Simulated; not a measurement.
# Co2AuTl, r2SCAN: a self-consistent calculation at fixed positions

Program: an electronic-structure code (development build), plane waves with its own PAW datasets. The cell is a known structure type with other elements put in, then strained and with its atoms displaced. It was generated, and needn't be a real material.

## Input

Lengths are in Å, energies in eV and positions fractional. Keys for the starting density, mixing and convergence are left out.

```yaml
crystal:
  lattice:
    - [-0.091567, 3.323403, 3.159915]
    - [3.17135, -0.051064, 3.119412]
    - [3.243059, 3.354609, -0.122774]
  atoms:
    - { symbol: Co, position: [0.277534, 0.303767, 0.238217] }
    - { symbol: Au, position: [0.713911, 0.792296, 0.680142] }
    - { symbol: Co, position: [0.38467, 0.55913, 0.471357] }
    - { symbol: Tl, position: [0.013949, 0.033303, 0.946728] }
kpoints:
  mp_grid: { grid: [5, 5, 5], shift: [0.5, 0.5, 0.5] }
magnetization:
  spin_polarized: false
scf:
  occupations: { method: cold, width: 0.2107 }
  lower_state_search: "off"
hamiltonian:
  pseudopotentials: { kind: paw }
  xc: r2scan
basis:
  ecutwfc: 500
```

## Result

- Free energy: -34881.2221 eV per cell, -8720.3055 eV per atom (its zero depends on the PAW datasets)
- Energy extrapolated to zero smearing: -34881.2372 eV per cell
- Valence electrons: 66
- k-points at the start of the run: 63
- Spin: not polarised

Electrons near each atom are the smooth valence density's integral over a sphere (radii in Å: Co 1.39, Au 1.40, Tl 1.40). The spheres may overlap, only waves up to 11 Å⁻¹ are summed, and the values aren't ionic charges.

| Atom | Electrons |
|---|---|
| Co 1 | 16.43 |
| Au 2 | 17.90 |
| Co 3 | 16.44 |
| Tl 4 | 11.40 |

Long-wave Fourier components of the smooth valence density, as its integral over the cell times exp(-iG·r), in electrons:

| h k l | d, Å | Re | Im |
|---|---|---|---|
| 0 0 1 | 3.865 | -10.6 | -0.94 |
| 1 0 0 | 3.817 | -7.46 | -10.2 |
| 0 1 0 | 3.748 | -5.63 | 3.51 |
| 1 1 1 | 3.672 | 7.65 | -6.79 |
| 1 0 1 | 3.364 | -7.67 | 5.80 |
| 0 1 1 | 3.250 | -4.69 | -0.29 |
| 1 1 0 | 3.197 | -4.46 | 9.27 |
| 0 1 -1 | 2.347 | 30.3 | -18.4 |
| 1 -1 0 | 2.345 | 28.5 | 16.3 |
| 1 0 -1 | 2.339 | 33.0 | -0.94 |
| 1 1 2 | 2.329 | 28.8 | 11.6 |
| 2 1 1 | 2.289 | 23.8 | 8.85 |
| 1 2 1 | 2.224 | 30.5 | -5.31 |
| 1 0 2 | 2.033 | 5.58 | 0.02 |

This state isn't known to be the ground state.
